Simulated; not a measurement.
# Eu2Ta2O6, PBE +U: a self-consistent calculation at fixed positions

Program: an electronic-structure code (development build), plane waves with its own PAW datasets. The cell is a known structure type with other elements put in, at an estimated volume. It was generated, and needn't be a real material. It carries a charge of +1 e.

## Input

Lengths are in Å, energies in eV and positions fractional. Keys for the starting density, mixing and convergence are left out.

```yaml
crystal:
  lattice:
    - [0.0, 5.65749127, 0.0]
    - [5.65749127, 0.0, 0.0]
    - [2.82874564, 2.82874564, -4.00488196]
  atoms:
    - { symbol: Eu, position: [0.75, 0.25, 0.5], spin: 7.0 }
    - { symbol: Eu, position: [0.25, 0.75, 0.5], spin: 7.0 }
    - { symbol: Ta, position: [0.0, 0.0, 0.0] }
    - { symbol: Ta, position: [0.5, 0.5, 0.0] }
    - { symbol: O, position: [0.735, 0.235, 0.0] }
    - { symbol: O, position: [0.235, 0.265, 0.0] }
    - { symbol: O, position: [0.265, 0.765, 0.0] }
    - { symbol: O, position: [0.765, 0.735, 0.0] }
    - { symbol: O, position: [0.25, 0.25, 0.5] }
    - { symbol: O, position: [0.75, 0.75, 0.5] }
kpoints:
  mp_grid: { grid: [4, 4, 5], shift: [0.5, 0.5, 0.0] }
magnetization:
  spin_polarized: true
scf:
  occupations: { method: fermi_dirac }
hamiltonian:
  pseudopotentials: { kind: paw }
  xc: pbe
  hubbard:
    projectors: all-electron-ortho-atomic
    sites:
      - { species: Eu, l: f, u_eff: 6.18 }
      - { species: O, l: p, u_eff: 0.0 }
    v: [{ species: [Eu, O], l: [f, p], v: 0.93, r_cut: 3.296 }]
total_charge: 1
basis:
  ecutwfc: 420
```

## Result

- Free energy: -40830.5839 eV per cell, -4083.0584 eV per atom (its zero depends on the PAW datasets)
- Energy extrapolated to zero smearing: -40830.5548 eV per cell
- Valence electrons: 95
- k-points at the start of the run: 26
- Spin: collinear
- Total spin moment of the cell: about 13.9 μB

Electrons near each atom are the smooth valence density's integral over a sphere (radii in Å: Eu 1.40, Ta 1.40, O 0.95). The spheres may overlap, only waves up to 11 Å⁻¹ are summed, and the values aren't ionic charges. The spin moments are the program's own, from other spheres that don't overlap.

| Atom | Electrons | Spin moment, μB |
|---|---|---|
| Eu 1 | 14.80 | 6.83 |
| Eu 2 | 14.80 | 6.83 |
| Ta 3 | 11.83 | -0.02 |
| Ta 4 | 11.83 | -0.02 |
| O 5 | 5.76 | -0.01 |
| O 6 | 5.76 | -0.01 |
| O 7 | 5.76 | -0.01 |
| O 8 | 5.76 | -0.01 |
| O 9 | 5.76 | -0.01 |
| O 10 | 5.76 | -0.01 |

Long-wave Fourier components of the smooth valence density, as the integral over the cell of the density times exp(-iG·r), in electrons:

| h k l | d, Å | Re | Im |
|---|---|---|---|
| 0 0 1 | 4.005 | 3.09 | 0.00 |
| 1 1 1 | 4.000 | 2.88 | 0.00 |
| 1 -1 0 | 4.000 | 2.88 | 0.00 |
| 1 1 2 | 2.830 | 21.9 | 0.00 |
| 1 1 0 | 2.830 | 21.9 | 0.00 |
| 1 -1 1 | 2.830 | 21.9 | 0.00 |
| 1 -1 -1 | 2.830 | 21.9 | 0.00 |
| 0 2 1 | 2.829 | 22.3 | 0.00 |
| 2 0 1 | 2.829 | 22.3 | 0.00 |
| 1 -2 -1 | 2.413 | -2.83 | 0.00 |
| 2 -1 1 | 2.413 | 2.83 | 0.00 |
| 1 2 1 | 2.413 | 2.83 | 0.00 |
| 1 2 2 | 2.413 | 2.83 | 0.00 |
| 1 -2 0 | 2.413 | -2.83 | 0.00 |

This state isn't known to be the ground state.
